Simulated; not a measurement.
# Ag2Hg2S6As2, PBE: a self-consistent calculation at fixed positions

Program: an electronic-structure code (development build), plane waves with its own PAW datasets. The cell is a crystal's, with a point defect. It was generated, and needn't be a real material.

## Input

Lengths are in Å, energies in eV and positions fractional. Keys for the starting density, mixing and convergence are left out.

```yaml
crystal:
  lattice:
    - [-7.81399, 0.016169, -0.014856]
    - [-1.409528, -5.733104, 3.035563]
    - [-1.433127, 5.736287, 3.030452]
  atoms:
    - { symbol: Ag, position: [0.74157, 0.977623, 0.032038] }
    - { symbol: Ag, position: [0.243843, 0.031942, 0.989473] }
    - { symbol: Hg, position: [0.215488, 0.70644, 0.342913] }
    - { symbol: S, position: [0.715892, 0.345195, 0.702681] }
    - { symbol: As, position: [0.720104, 0.663155, 0.367844] }
    - { symbol: As, position: [0.210084, 0.377023, 0.681555] }
    - { symbol: S, position: [0.565982, 0.446264, 0.463612] }
    - { symbol: S, position: [0.074173, 0.437477, 0.431846] }
    - { symbol: S, position: [0.017706, 0.185367, 0.75729] }
    - { symbol: S, position: [0.520345, 0.745336, 0.173317] }
    - { symbol: Hg, position: [0.559437, 0.019678, 0.758456] }
    - { symbol: S, position: [0.049093, 0.771916, 0.031813] }
kpoints:
  mp_grid: { grid: [3, 4, 4], shift: [0.0, 0.5, 0.0] }
magnetization:
  spin_polarized: false
scf:
  occupations: { method: fermi_dirac }
hamiltonian:
  pseudopotentials: { kind: paw }
  xc: pbe
basis:
  ecutwfc: 420
```

## Result

- Free energy: -57930.2795 eV per cell, -4827.5233 eV per atom (its zero depends on the PAW datasets)
- Energy extrapolated to zero smearing: -57930.2360 eV per cell
- Valence electrons: 144
- k-points at the start of the run: 24
- Spin: not polarised

Electrons near each atom are the smooth valence density's integral over a sphere (radii in Å: Ag 1.40, Hg 1.40, S 1.32, As 1.40). The spheres may overlap, only waves up to 11 Å⁻¹ are summed, and the values aren't ionic charges.

| Atom | Electrons |
|---|---|
| Ag 1 | 17.98 |
| Ag 2 | 18.01 |
| Hg 3 | 18.53 |
| S 4 | 5.05 |
| As 5 | 14.18 |
| As 6 | 14.07 |
| S 7 | 5.23 |
| S 8 | 5.29 |
| S 9 | 5.23 |
| S 10 | 5.20 |
| Hg 11 | 18.81 |
| S 12 | 5.33 |

Long-wave Fourier components of the smooth valence density, as the integral over the cell of the density times exp(-iG·r), in electrons:

| h k l | d, Å | Re | Im |
|---|---|---|---|
| 1 0 0 | 7.082 | -8.66 | -7.59 |
| 0 1 -1 | 5.735 | 9.08 | -20.6 |
| 0 1 0 | 5.368 | 20.0 | 13.1 |
| 0 0 1 | 5.364 | 6.98 | 3.80 |
| 1 0 1 | 5.350 | 1.32 | -4.44 |
| 1 1 0 | 5.339 | -19.2 | 7.45 |
| 1 -1 1 | 4.466 | -6.22 | -8.67 |
| 1 1 -1 | 4.448 | 3.09 | 23.1 |
| 1 -1 0 | 3.671 | -8.14 | 11.2 |
| 1 0 -1 | 3.665 | -1.89 | 10.3 |
| 2 0 1 | 3.652 | -2.44 | 25.7 |
| 2 1 0 | 3.643 | 1.13 | -10.6 |
| 2 0 0 | 3.541 | -39.8 | -37.1 |
| 1 1 1 | 3.349 | -8.56 | -19.2 |

This state isn't known to be the ground state.
